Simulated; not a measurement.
# I8F2Y2, a composed functional: a self-consistent calculation at fixed positions

Program: an electronic-structure code (development build), plane waves with its own PAW datasets. The cell is a known structure type with other elements put in, at an estimated volume. It was generated, and needn't be a real material.

## Input

Lengths are in Å, energies in eV and positions fractional. Keys for the starting density, mixing and convergence are left out.

```yaml
crystal:
  lattice:
    - [-1.584015, 0.0, 8.13991]
    - [7.159872, 0.0, 0.0]
    - [2.787928, 7.13132, 4.069955]
  atoms:
    - { symbol: I, position: [0.86823, 0.63283, 0.87414] }
    - { symbol: I, position: [0.25763, 0.99303, 0.87414] }
    - { symbol: I, position: [0.13177, 0.36717, 0.12586] }
    - { symbol: I, position: [0.74237, 0.00697, 0.12586] }
    - { symbol: F, position: [0.86491, 0.61491, 0.27018] }
    - { symbol: F, position: [0.13509, 0.38509, 0.72982] }
    - { symbol: "Y", position: [0.50078, 0.75078, 0.99844] }
    - { symbol: "Y", position: [0.49922, 0.24922, 0.00156] }
    - { symbol: I, position: [0.44406, 0.3537, 0.35554] }
    - { symbol: I, position: [0.2004, 0.79076, 0.35554] }
    - { symbol: I, position: [0.55594, 0.6463, 0.64446] }
    - { symbol: I, position: [0.7996, 0.20924, 0.64446] }
kpoints:
  mp_grid: { grid: [3, 3, 3], shift: [0.0, 0.0, 0.5] }
magnetization:
  spin_polarized: false
scf:
  occupations: { method: fermi_dirac }
  lower_state_search: "off"
hamiltonian:
  pseudopotentials: { kind: paw }
  xc: { exchange: { pbe: 0.88, b88: 0.12 }, correlation: pbe }
basis:
  ecutwfc: 420
```

## Result

- Free energy: -69446.1995 eV per cell, -5787.1833 eV per atom (its zero depends on the PAW datasets)
- Energy extrapolated to zero smearing: -69445.9375 eV per cell
- Valence electrons: 172
- k-points at the start of the run: 10
- Spin: not polarised

Electrons near each atom are the smooth valence density's integral over a sphere (radii in Å: I 1.40, F 0.96, Y 1.40). The spheres may overlap, only waves up to 11 Å⁻¹ are summed, and the values aren't ionic charges.

| Atom | Electrons |
|---|---|
| I 1 | 14.99 |
| I 2 | 14.99 |
| I 3 | 14.99 |
| I 4 | 14.99 |
| F 5 | 6.51 |
| F 6 | 6.51 |
| Y 7 | 8.70 |
| Y 8 | 8.70 |
| I 9 | 14.98 |
| I 10 | 14.98 |
| I 11 | 14.98 |
| I 12 | 14.98 |

Long-wave Fourier components of the smooth valence density, as its integral over the cell times exp(-iG·r), in electrons:

| h k l | d, Å | Re | Im |
|---|---|---|---|
| 0 0 1 | 7.131 | 22.0 | 0.00 |
| 1 0 0 | 7.070 | -9.41 | 0.00 |
| 1 0 1 | 7.070 | -9.41 | 0.00 |
| 0 1 0 | 6.304 | -10.9 | 0.00 |
| 0 1 1 | 6.304 | 10.9 | 0.00 |
| 1 -1 1 | 4.549 | 1.95 | 0.00 |
| 1 -1 -1 | 4.549 | -1.95 | 0.00 |
| 1 0 2 | 4.105 | 17.7 | 0.00 |
| 1 0 -1 | 4.105 | 17.7 | 0.00 |
| 2 0 1 | 4.070 | -10.2 | 0.00 |
| 1 1 0 | 4.027 | -5.37 | 0.00 |
| 1 1 2 | 4.027 | 5.37 | 0.00 |
| 0 1 -1 | 3.938 | 14.5 | 0.00 |
| 0 1 2 | 3.938 | -14.5 | 0.00 |

This state isn't known to be the ground state.
